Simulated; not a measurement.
# K4Se4Cd2, PBE: a self-consistent calculation at fixed positions

Program: an electronic-structure code (development build), plane waves with its own PAW datasets. The cell is a known structure type with other elements put in, then strained and with its atoms displaced. It was generated, and needn't be a real material.

## Input

Lengths are in Å, energies in eV and positions fractional. Keys for the starting density, mixing and convergence are left out.

```yaml
crystal:
  lattice:
    - [-0.029368, 0.098442, 6.35221]
    - [7.337447, 0.051513, -0.032844]
    - [3.731442, 6.949026, -3.08987]
  atoms:
    - { symbol: K, position: [0.154886, 0.191994, 0.297932] }
    - { symbol: K, position: [0.846042, 0.815511, 0.697814] }
    - { symbol: K, position: [0.34001, 0.497175, 0.69632] }
    - { symbol: K, position: [0.647221, 0.49832, 0.298704] }
    - { symbol: Se, position: [0.897569, 0.290227, 0.78447] }
    - { symbol: Se, position: [0.094885, 0.700495, 0.204464] }
    - { symbol: Se, position: [0.608539, 0.085463, 0.204055] }
    - { symbol: Se, position: [0.406337, 0.909495, 0.807572] }
    - { symbol: Cd, position: [0.253857, 0.98894, 0.003644] }
    - { symbol: Cd, position: [0.750917, 0.007798, 0.000374] }
kpoints:
  mp_grid: { grid: [3, 3, 3], shift: [0.0, 0.5, 0.5] }
magnetization:
  spin_polarized: false
scf:
  occupations: { method: fermi_dirac }
  lower_state_search: "off"
hamiltonian:
  pseudopotentials: { kind: paw }
  xc: pbe
basis:
  ecutwfc: 420
```

## Result

- Free energy: -44545.3645 eV per cell, -4454.5364 eV per atom (its zero depends on the PAW datasets)
- Energy extrapolated to zero smearing: -44545.3644 eV per cell
- Valence electrons: 140
- k-points at the start of the run: 14
- Spin: not polarised

Electrons near each atom are the smooth valence density's integral over a sphere (radii in Å: K 1.40, Se 1.40, Cd 1.40). The spheres may overlap, only waves up to 11 Å⁻¹ are summed, and the values aren't ionic charges.

| Atom | Electrons |
|---|---|
| K 1 | 7.80 |
| K 2 | 7.81 |
| K 3 | 7.80 |
| K 4 | 7.81 |
| Se 5 | 15.10 |
| Se 6 | 15.11 |
| Se 7 | 15.13 |
| Se 8 | 15.15 |
| Cd 9 | 18.97 |
| Cd 10 | 19.00 |

Long-wave Fourier components of the smooth valence density, as its integral over the cell times exp(-iG·r), in electrons:

| h k l | d, Å | Re | Im |
|---|---|---|---|
| 0 0 1 | 6.970 | 43.9 | -0.69 |
| 0 1 1 | 6.530 | 44.6 | 1.99 |
| 0 1 0 | 6.455 | 43.5 | 0.18 |
| 1 0 0 | 5.846 | -0.10 | 1.30 |
| 1 0 -1 | 5.714 | -1.40 | -0.37 |
| 1 -1 -1 | 4.824 | -0.40 | -0.12 |
| 1 1 0 | 4.779 | 0.73 | 1.40 |
| 1 1 1 | 4.002 | 26.6 | 0.15 |
| 1 -1 0 | 3.992 | -28.6 | 2.20 |
| 0 1 2 | 3.951 | 36.3 | 3.21 |
| 1 -1 -2 | 3.941 | 22.7 | -1.56 |
| 0 1 -1 | 3.901 | 38.0 | 1.51 |
| 1 1 -1 | 3.884 | -25.4 | -0.69 |
| 1 0 1 | 3.805 | -2.00 | -0.62 |

This state isn't known to be the ground state.
